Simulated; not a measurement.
# Sb2AsSe2, HSE06: a self-consistent calculation at fixed positions

Program: an electronic-structure code (development build), plane waves with its own PAW datasets. The cell is a known structure type with other elements put in, at an estimated volume. It was generated, and needn't be a real material.

## Input

Lengths are in Å, energies in eV and positions fractional. Keys for the starting density, mixing and convergence are left out.

```yaml
crystal:
  lattice:
    - [1.985821, 3.439536, 0.0]
    - [-1.985821, 3.439536, 0.0]
    - [0.0, -2.293024, 9.496076]
  atoms:
    - { symbol: Sb, position: [0.39, 0.39, 0.17] }
    - { symbol: Sb, position: [0.5988, 0.5988, 0.7964] }
    - { symbol: As, position: [0.208, 0.208, 0.624] }
    - { symbol: Se, position: [0.779, 0.779, 0.337] }
    - { symbol: Se, position: [0.9951, 0.9951, 0.9853] }
kpoints:
  mp_grid: { grid: [4, 4, 1], shift: [0, 0, 0] }
magnetization:
  spin_polarized: false
scf:
  occupations: { method: fermi_dirac }
hamiltonian:
  pseudopotentials: { kind: paw }
  xc: hse06
basis:
  ecutwfc: 420
```

## Result

The hybrid ran on the mesh above. Its free energy and density were then corrected to a 5×5×2 mesh, by adding the change that a PBE run showed between the two meshes.

- Free energy: -28775.7136 eV per cell, -5755.1427 eV per atom (its zero depends on the PAW datasets)
- Valence electrons: 77
- k-points at the start of the run: 7
- Spin: not polarised

Electrons near each atom are the smooth valence density's integral over a sphere (radii in Å: Sb 1.40, As 1.40, Se 1.40). The spheres may overlap, only waves up to 11 Å⁻¹ are summed, and the values aren't ionic charges.

| Atom | Electrons |
|---|---|
| Sb 1 | 12.89 |
| Sb 2 | 12.95 |
| As 3 | 13.77 |
| Se 4 | 14.88 |
| Se 5 | 15.01 |

Long-wave Fourier components of the smooth valence density, as its integral over the cell times exp(-iG·r), in electrons:

| h k l | d, Å | Re | Im |
|---|---|---|---|
| 0 0 1 | 9.496 | 7.84 | -0.42 |
| 0 0 2 | 4.748 | -8.79 | -1.49 |
| 0 1 0 | 3.415 | 1.29 | 0.92 |
| 1 1 -1 | 3.415 | 1.29 | -0.91 |
| 1 0 0 | 3.415 | 1.29 | 0.92 |
| 0 1 -1 | 3.343 | -3.63 | 0.24 |
| 1 1 0 | 3.343 | -3.63 | -0.24 |
| 1 0 -1 | 3.343 | -3.63 | 0.24 |
| 0 0 3 | 3.165 | 13.0 | 4.35 |
| 0 1 1 | 3.097 | 8.82 | 0.62 |
| 1 1 -2 | 3.097 | 8.82 | -0.62 |
| 1 0 1 | 3.097 | 8.82 | 0.62 |
| 0 1 -2 | 2.945 | 45.5 | -8.78 |
| 1 1 1 | 2.945 | 45.6 | 8.78 |

This state isn't known to be the ground state.
